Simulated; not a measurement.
# KCrF6Cs2, PBE +U: a self-consistent calculation at fixed positions

Program: an electronic-structure code (development build), plane waves with its own PAW datasets. The cell is a slab in vacuum. It was generated, and needn't be a real material.

## Input

Lengths are in Å, energies in eV and positions fractional. Keys for the starting density, mixing and convergence are left out.

```yaml
crystal:
  lattice:
    - [6.499024, 0.0, 0.0]
    - [-3.263044, 5.673701, 0.0]
    - [0.0, 0.0, 14.422097]
  atoms:
    - { symbol: K, position: [0.631382, 0.390652, 0.137875] }
    - { symbol: Cr, position: [0.254862, 0.660829, 0.31245], spin: 3.0 }
    - { symbol: F, position: [0.822188, 0.166876, 0.028888] }
    - { symbol: F, position: [0.22162, 0.184438, 0.040364] }
    - { symbol: F, position: [0.461154, 0.586123, 0.249668] }
    - { symbol: F, position: [0.973781, 0.531255, 0.231873] }
    - { symbol: F, position: [0.454744, 0.005559, 0.258705] }
    - { symbol: F, position: [0.80555, 0.774812, 0.071534] }
    - { symbol: Cs, position: [0.309529, 0.69127, 0.049863] }
    - { symbol: Cs, position: [0.995801, 0.054102, 0.224669] }
kpoints:
  mp_grid: { grid: [3, 3, 1], shift: [0.0, 0.5, 0.0] }
magnetization:
  spin_polarized: true
  magnetic_field: 12.66
scf:
  occupations: { method: cold, width: 0.0876 }
hamiltonian:
  pseudopotentials: { kind: paw }
  xc: pbe
  hubbard:
    projectors: all-electron-ortho-atomic
    sites: [{ species: Cr, l: d, u_eff: 6.13 }]
basis:
  ecutwfc: 420
```

## Result

- Free energy: -21108.4830 eV per cell, -2110.8483 eV per atom (its zero depends on the PAW datasets)
- Energy extrapolated to zero smearing: -21108.4795 eV per cell
- Valence electrons: 83
- k-points at the start of the run: 5
- Spin: collinear
- Total spin moment of the cell: about 5.0 μB

Electrons near each atom are the smooth valence density's integral over a sphere (radii in Å: K 1.40, Cr 1.40, F 0.96, Cs 1.40). The spheres may overlap, only waves up to 11 Å⁻¹ are summed, and the values aren't ionic charges. The spin moments are the program's own, from other spheres that don't overlap.

| Atom | Electrons | Spin moment, μB |
|---|---|---|
| K 1 | 7.91 | 0.01 |
| Cr 2 | 13.17 | 2.93 |
| F 3 | 6.48 | 0.45 |
| F 4 | 6.53 | 0.33 |
| F 5 | 6.72 | -0.02 |
| F 6 | 6.71 | -0.01 |
| F 7 | 6.66 | 0.00 |
| F 8 | 6.60 | 0.21 |
| Cs 9 | 6.68 | 0.00 |
| Cs 10 | 6.69 | 0.00 |

Eigenvalues of the Hubbard occupation matrices (spin up; spin down):

- Cr 2 3d: 0.15 0.97 0.98 0.99 0.99; 0.03 0.04 0.04 0.07 0.09

Long-wave Fourier components of the smooth valence density, as its integral over the cell times exp(-iG·r), in electrons:

| h k l | d, Å | Re | Im |
|---|---|---|---|
| 0 0 1 | 14.422 | 30.5 | -57.0 |
| 0 0 2 | 7.211 | -15.0 | -17.3 |
| 0 1 0 | 5.674 | -6.74 | 8.32 |
| 1 -1 0 | 5.645 | -6.65 | 8.78 |
| 1 0 0 | 5.634 | -1.29 | -8.80 |
| 0 1 1 | 5.280 | 13.5 | 1.75 |
| 0 1 -1 | 5.280 | -6.92 | -15.8 |
| 1 -1 1 | 5.257 | 13.1 | 8.23 |
| 1 -1 -1 | 5.257 | 4.53 | -8.80 |
| 1 0 1 | 5.248 | -5.52 | 11.3 |
| 1 0 -1 | 5.248 | 11.7 | 4.55 |
| 0 0 3 | 4.807 | 16.1 | 6.45 |
| 0 1 2 | 4.459 | 2.04 | -11.5 |
| 0 1 -2 | 4.459 | 17.6 | -10.5 |

This state isn't known to be the ground state.
